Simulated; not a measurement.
# Nd8Cu4, PBE +U: a self-consistent calculation at fixed positions

Program: an electronic-structure code (development build), plane waves with its own PAW datasets. The cell is a known structure type with other elements put in, at an estimated volume. It was generated, and needn't be a real material.

## Input

Lengths are in Å, energies in eV and positions fractional. Keys for the starting density, mixing and convergence are left out.

```yaml
crystal:
  lattice:
    - [0.0, 0.0, 11.44293319]
    - [3.71591855, -3.71591855, 2.86073279]
    - [3.71591855, 3.71591855, -2.86073279]
  atoms:
    - { symbol: Nd, position: [0.32925, 0.5, 0.817], spin: 3.0 }
    - { symbol: Nd, position: [0.82925, 0.5, 0.817], spin: 3.0 }
    - { symbol: Nd, position: [0.07925, 0.183, 0.5], spin: 3.0 }
    - { symbol: Nd, position: [0.57925, 0.183, 0.5], spin: 3.0 }
    - { symbol: Nd, position: [0.17075, 0.5, 0.183], spin: 3.0 }
    - { symbol: Nd, position: [0.67075, 0.5, 0.183], spin: 3.0 }
    - { symbol: Nd, position: [0.42075, 0.817, 0.5], spin: 3.0 }
    - { symbol: Nd, position: [0.92075, 0.817, 0.5], spin: 3.0 }
    - { symbol: Cu, position: [0.125, 0.0, 0.0], spin: 1.0 }
    - { symbol: Cu, position: [0.625, 0.0, 0.0], spin: 1.0 }
    - { symbol: Cu, position: [0.375, 0.0, 0.0], spin: 1.0 }
    - { symbol: Cu, position: [0.875, 0.0, 0.0], spin: 1.0 }
kpoints:
  mp_grid: { grid: [2, 4, 4], shift: [0.5, 0.0, 0.0] }
magnetization:
  spin_polarized: true
scf:
  occupations: { method: fermi_dirac }
hamiltonian:
  pseudopotentials: { kind: paw }
  xc: pbe
  hubbard:
    projectors: all-electron-ortho-atomic
    sites:
      - { species: Cu, l: d, u_eff: 3.62 }
      - { species: Nd, l: f, u_eff: 6.93 }
basis:
  ecutwfc: 420
```

## Result

- Free energy: -85141.7311 eV per cell, -7095.1443 eV per atom (its zero depends on the PAW datasets)
- Energy extrapolated to zero smearing: -85141.4794 eV per cell
- Valence electrons: 188
- k-points at the start of the run: 16 (the crystal's symmetry wasn't imposed)
- Spin: collinear
- Total spin moment of the cell: about 28.1 μB

Electrons near each atom are the smooth valence density's integral over a sphere (radii in Å: Nd 1.40, Cu 1.40). The spheres may overlap, only waves up to 11 Å⁻¹ are summed, and the values aren't ionic charges. The spin moments are the program's own, from other spheres that don't overlap.

| Atom | Electrons | Spin moment, μB |
|---|---|---|
| Nd 1 | 11.53 | 3.19 |
| Nd 2 | 11.53 | 3.19 |
| Nd 3 | 11.53 | 3.19 |
| Nd 4 | 11.53 | 3.19 |
| Nd 5 | 11.53 | 3.19 |
| Nd 6 | 11.53 | 3.19 |
| Nd 7 | 11.53 | 3.19 |
| Nd 8 | 11.53 | 3.19 |
| Cu 9 | 18.41 | 0.02 |
| Cu 10 | 18.41 | 0.02 |
| Cu 11 | 18.41 | 0.02 |
| Cu 12 | 18.41 | 0.02 |

Long-wave Fourier components of the smooth valence density, as its integral over the cell times exp(-iG·r), in electrons:

| h k l | d, Å | Re | Im |
|---|---|---|---|
| 0 0 1 | 5.255 | 44.3 | 0.00 |
| 0 1 0 | 5.255 | 44.3 | 0.00 |
| 0 1 1 | 3.716 | 36.9 | 0.00 |
| 0 1 -1 | 3.716 | 36.9 | 0.00 |
| 2 0 1 | 2.874 | -37.4 | 0.01 |
| 2 -1 0 | 2.874 | 37.4 | -0.01 |
| 2 1 1 | 2.874 | 37.4 | -0.01 |
| 2 -1 -1 | 2.874 | -37.4 | 0.01 |
| 2 0 -2 | 2.874 | 37.4 | -0.01 |
| 2 2 0 | 2.874 | -37.4 | 0.01 |
| 2 1 -2 | 2.874 | -37.4 | 0.01 |
| 2 2 -1 | 2.874 | 37.4 | -0.01 |
| 4 1 -1 | 2.861 | -8.67 | -0.02 |
| 0 0 2 | 2.628 | 61.8 | 0.00 |

This state isn't known to be the ground state. An open f shell has many self-consistent states, and a run often ends in a higher one.
